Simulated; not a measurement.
# Si8Au8Ce, r2SCAN: a self-consistent calculation at fixed positions

Program: an electronic-structure code (development build), plane waves with its own PAW datasets. The system is an isolated atom, molecule or cluster in a periodic box.

## Input

Lengths are in Å, energies in eV and positions fractional. Keys for the starting density, mixing and convergence are left out.

```yaml
crystal:
  lattice:
    - [13.148464, 0.0, 0.0]
    - [0.0, 13.436411, 0.0]
    - [0.0, 0.0, 13.506057]
  atoms:
    - { symbol: Si, position: [0.56058571, 0.510995711, 0.270322296] }
    - { symbol: Au, position: [0.671122717, 0.328970565, 0.504420909] }
    - { symbol: Au, position: [0.463340981, 0.271723498, 0.451208265] }
    - { symbol: Si, position: [0.586127175, 0.338534934, 0.347207484] }
    - { symbol: Au, position: [0.403710319, 0.594879892, 0.305559052] }
    - { symbol: Si, position: [0.277674145, 0.525791078, 0.411097452] }
    - { symbol: Au, position: [0.388640399, 0.343010112, 0.641181756] }
    - { symbol: Si, position: [0.308687508, 0.357729083, 0.48559184] }
    - { symbol: Au, position: [0.612329387, 0.654179342, 0.356118401] }
    - { symbol: Si, position: [0.691451728, 0.645061896, 0.513340175] }
    - { symbol: Au, position: [0.5959936, 0.402652474, 0.694032965] }
    - { symbol: Si, position: [0.722325855, 0.474893042, 0.589594738] }
    - { symbol: Au, position: [0.538917599, 0.728276502, 0.548928105] }
    - { symbol: Au, position: [0.332231312, 0.667815023, 0.498036817] }
    - { symbol: Si, position: [0.412251603, 0.657836616, 0.651419508] }
    - { symbol: Si, position: [0.440793609, 0.489928208, 0.729677704] }
    - { symbol: Ce, position: [0.49969703, 0.499848413, 0.500640484], spin: 1 }
kpoints:
  mp_grid: { grid: [1, 1, 1], shift: [0.0, 0.0, 0.0] }
magnetization:
  spin_polarized: true
scf:
  occupations: { method: fermi_dirac }
hamiltonian:
  pseudopotentials: { kind: paw }
  xc: r2scan
basis:
  ecutwfc: 500
```

## Result

- Free energy: -116997.0314 eV per cell, -6882.1783 eV per atom (its zero depends on the PAW datasets)
- Energy extrapolated to zero smearing: -116996.8893 eV per cell
- Valence electrons: 196
- k-points at the start of the run: 1
- Spin: collinear
- Total spin moment of the cell: about 2.0 μB

Electrons near each atom are the smooth valence density's integral over a sphere (radii in Å: Si 1.40, Au 1.40, Ce 1.40). The spheres may overlap, only waves up to 11 Å⁻¹ are summed, and the values aren't ionic charges. The spin moments are the program's own, from other spheres that don't overlap.

| Atom | Electrons | Spin moment, μB |
|---|---|---|
| Si 1 | 3.29 | 0.04 |
| Au 2 | 17.94 | 0.01 |
| Au 3 | 17.98 | 0.01 |
| Si 4 | 3.32 | 0.04 |
| Au 5 | 17.95 | 0.01 |
| Si 6 | 3.33 | 0.02 |
| Au 7 | 17.95 | 0.01 |
| Si 8 | 3.32 | 0.04 |
| Au 9 | 17.97 | 0.01 |
| Si 10 | 3.33 | 0.04 |
| Au 11 | 17.94 | 0.01 |
| Si 12 | 3.29 | 0.04 |
| Au 13 | 17.98 | 0.01 |
| Au 14 | 17.99 | 0.01 |
| Si 15 | 3.37 | 0.03 |
| Si 16 | 3.25 | 0.02 |
| Ce 17 | 9.35 | 0.96 |

Long-wave Fourier components of the smooth valence density, as its integral over the cell times exp(-iG·r), in electrons:

| h k l | d, Å | Re | Im |
|---|---|---|---|
| 0 0 1 | 13.506 | -138 | 0.11 |
| 0 1 0 | 13.436 | -109 | -0.58 |
| 1 0 0 | 13.149 | -141 | 0.47 |
| 0 1 1 | 9.525 | 96.8 | 0.80 |
| 0 1 -1 | 9.525 | 41.0 | 0.30 |
| 1 0 1 | 9.421 | 93.5 | -0.34 |
| 1 0 -1 | 9.421 | 99.4 | -0.21 |
| 1 1 0 | 9.398 | 86.3 | 0.42 |
| 1 -1 0 | 9.398 | 65.8 | -0.13 |
| 1 1 1 | 7.714 | -67.2 | -0.29 |
| 1 1 -1 | 7.714 | -40.8 | -0.58 |
| 1 -1 1 | 7.714 | -11.3 | -0.49 |
| 1 -1 -1 | 7.714 | -61.5 | 0.48 |
| 0 0 2 | 6.753 | 38.8 | -0.80 |

This state isn't known to be the ground state.
